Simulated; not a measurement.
# Ti2O4, PBE0: a self-consistent calculation at fixed positions

Program: an electronic-structure code (development build), plane waves with its own PAW datasets. The cell is strained, with displaced atoms. It was generated, and needn't be a real material.

## Input

Lengths are in Å, energies in eV and positions fractional. Keys for the starting density, mixing and convergence are left out.

```yaml
crystal:
  lattice:
    - [-1.85924539, 1.85383275, 4.67289877]
    - [1.84858703, -1.8612235, 4.67159997]
    - [1.85795866, 1.85993676, -4.67583642]
  atoms:
    - { symbol: Ti, position: [0.99921572, 0.0010938, 0.00095083], spin: 1.0 }
    - { symbol: Ti, position: [0.75952906, 0.25344501, 0.51171553], spin: 1.0 }
    - { symbol: O, position: [0.17575019, 0.18083244, 0.00012055] }
    - { symbol: O, position: [0.92964937, 0.42432787, 0.49725909] }
    - { symbol: O, position: [0.57478116, 0.07562329, 0.50603267] }
    - { symbol: O, position: [0.82006511, 0.82566981, 0.99670733] }
kpoints:
  mp_grid: { grid: [3, 3, 4], shift: [0, 0, 0] }
magnetization:
  spin_polarized: true
scf:
  occupations: { method: gaussian, width: 0.016 }
hamiltonian:
  pseudopotentials: { kind: paw }
  xc: pbe0
basis:
  ecutwfc: 420
```

## Result

The hybrid ran on the mesh above. Its free energy and density were then corrected to a 5×5×7 mesh, by adding the change that a PBE run showed between the two meshes.

- Free energy: -7271.2530 eV per cell, -1211.8755 eV per atom (its zero depends on the PAW datasets)
- Valence electrons: 48
- k-points at the start of the run: 19
- Spin: collinear, with every site's spin moment under 0.01 μB

Electrons near each atom are the smooth valence density's integral over a sphere (radii in Å: Ti 1.40, O 0.95). The spheres may overlap, only waves up to 11 Å⁻¹ are summed, and the values aren't ionic charges.

| Atom | Electrons |
|---|---|
| Ti 1 | 13.49 |
| Ti 2 | 13.37 |
| O 3 | 6.01 |
| O 4 | 6.02 |
| O 5 | 6.01 |
| O 6 | 6.04 |

Long-wave Fourier components of the smooth valence density, as its integral over the cell times exp(-iG·r), in electrons:

| h k l | d, Å | Re | Im |
|---|---|---|---|
| 1 1 -1 | 4.672 | 0.14 | 0.20 |
| 0 1 -1 | 3.453 | 11.8 | 12.0 |
| 1 0 0 | 3.449 | 12.7 | 12.3 |
| 1 0 -1 | 3.448 | 12.4 | -11.8 |
| 0 1 0 | 3.443 | 12.0 | -12.5 |
| 1 -1 0 | 2.624 | 0.00 | 0.72 |
| 0 0 1 | 2.623 | 0.02 | 0.61 |
| 1 2 -2 | 2.388 | -1.51 | 2.06 |
| 2 1 -2 | 2.387 | -1.80 | -1.43 |
| 2 1 -1 | 2.385 | -1.96 | 1.77 |
| 1 2 -1 | 2.382 | -1.54 | -1.44 |
| 2 2 -2 | 2.336 | 7.53 | 0.04 |
| 1 1 -2 | 2.290 | 2.18 | 0.52 |
| 2 0 -1 | 2.289 | 2.17 | -0.16 |

This state isn't known to be the ground state. A hybrid can settle in a wrong state on a partly filled d or f shell, so these values are doubtful.
